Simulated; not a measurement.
# KAs2O6, PBE: a self-consistent calculation at fixed positions

Program: an electronic-structure code (development build), plane waves with its own PAW datasets. The cell is a known structure type with other elements put in, at an estimated volume. It was generated, and needn't be a real material.

## Input

Lengths are in Å, energies in eV and positions fractional. Keys for the starting density, mixing and convergence are left out.

```yaml
crystal:
  lattice:
    - [5.046255, 0.0, 0.0]
    - [-2.523127, 4.370187, 0.0]
    - [0.0, 0.0, 5.087132]
  atoms:
    - { symbol: K, position: [0.0, 0.0, 0.0] }
    - { symbol: As, position: [0.33333, 0.66667, 0.5] }
    - { symbol: As, position: [0.66667, 0.33333, 0.5] }
    - { symbol: O, position: [0.6243, 0.0, 0.2913] }
    - { symbol: O, position: [0.0, 0.6243, 0.2913] }
    - { symbol: O, position: [0.3757, 0.3757, 0.2913] }
    - { symbol: O, position: [0.0, 0.3757, 0.7087] }
    - { symbol: O, position: [0.3757, 0.0, 0.7087] }
    - { symbol: O, position: [0.6243, 0.6243, 0.7087] }
kpoints:
  mp_grid: { grid: [4, 4, 4], shift: [0.0, 0.0, 0.5] }
magnetization:
  spin_polarized: false
scf:
  occupations: { method: fermi_dirac, width: 0.0652 }
  lower_state_search: "off"
hamiltonian:
  pseudopotentials: { kind: paw }
  xc: pbe
basis:
  ecutwfc: 420
```

## Result

- Free energy: -14649.1463 eV per cell, -1627.6829 eV per atom (its zero depends on the PAW datasets)
- Energy extrapolated to zero smearing: -14649.0808 eV per cell
- Valence electrons: 75
- k-points at the start of the run: 10
- Spin: not polarised

Electrons near each atom are the smooth valence density's integral over a sphere (radii in Å: K 1.40, As 1.40, O 0.95). The spheres may overlap, only waves up to 11 Å⁻¹ are summed, and the values aren't ionic charges.

| Atom | Electrons |
|---|---|
| K 1 | 8.06 |
| As 2 | 15.38 |
| As 3 | 15.38 |
| O 4 | 5.65 |
| O 5 | 5.65 |
| O 6 | 5.65 |
| O 7 | 5.65 |
| O 8 | 5.65 |
| O 9 | 5.65 |

Long-wave Fourier components of the smooth valence density, as its integral over the cell times exp(-iG·r), in electrons:

| h k l | d, Å | Re | Im |
|---|---|---|---|
| 0 0 1 | 5.087 | -26.1 | 0.00 |
| 0 1 0 | 4.370 | -9.51 | 0.00 |
| 1 -1 0 | 4.370 | -9.51 | 0.00 |
| 1 0 0 | 4.370 | -9.51 | 0.00 |
| 0 1 1 | 3.315 | 16.9 | 0.00 |
| 0 1 -1 | 3.315 | 16.9 | 0.00 |
| 1 0 1 | 3.315 | 16.9 | 0.00 |
| 1 0 -1 | 3.315 | 16.9 | 0.00 |
| 1 -1 1 | 3.315 | 16.9 | 0.00 |
| 1 -1 -1 | 3.315 | 16.9 | 0.00 |
| 0 0 2 | 2.544 | 1.60 | 0.00 |
| 2 -1 0 | 2.523 | 10.6 | 0.00 |
| 1 1 0 | 2.523 | 10.6 | 0.00 |
| 1 -2 0 | 2.523 | 10.6 | 0.00 |

This state isn't known to be the ground state.
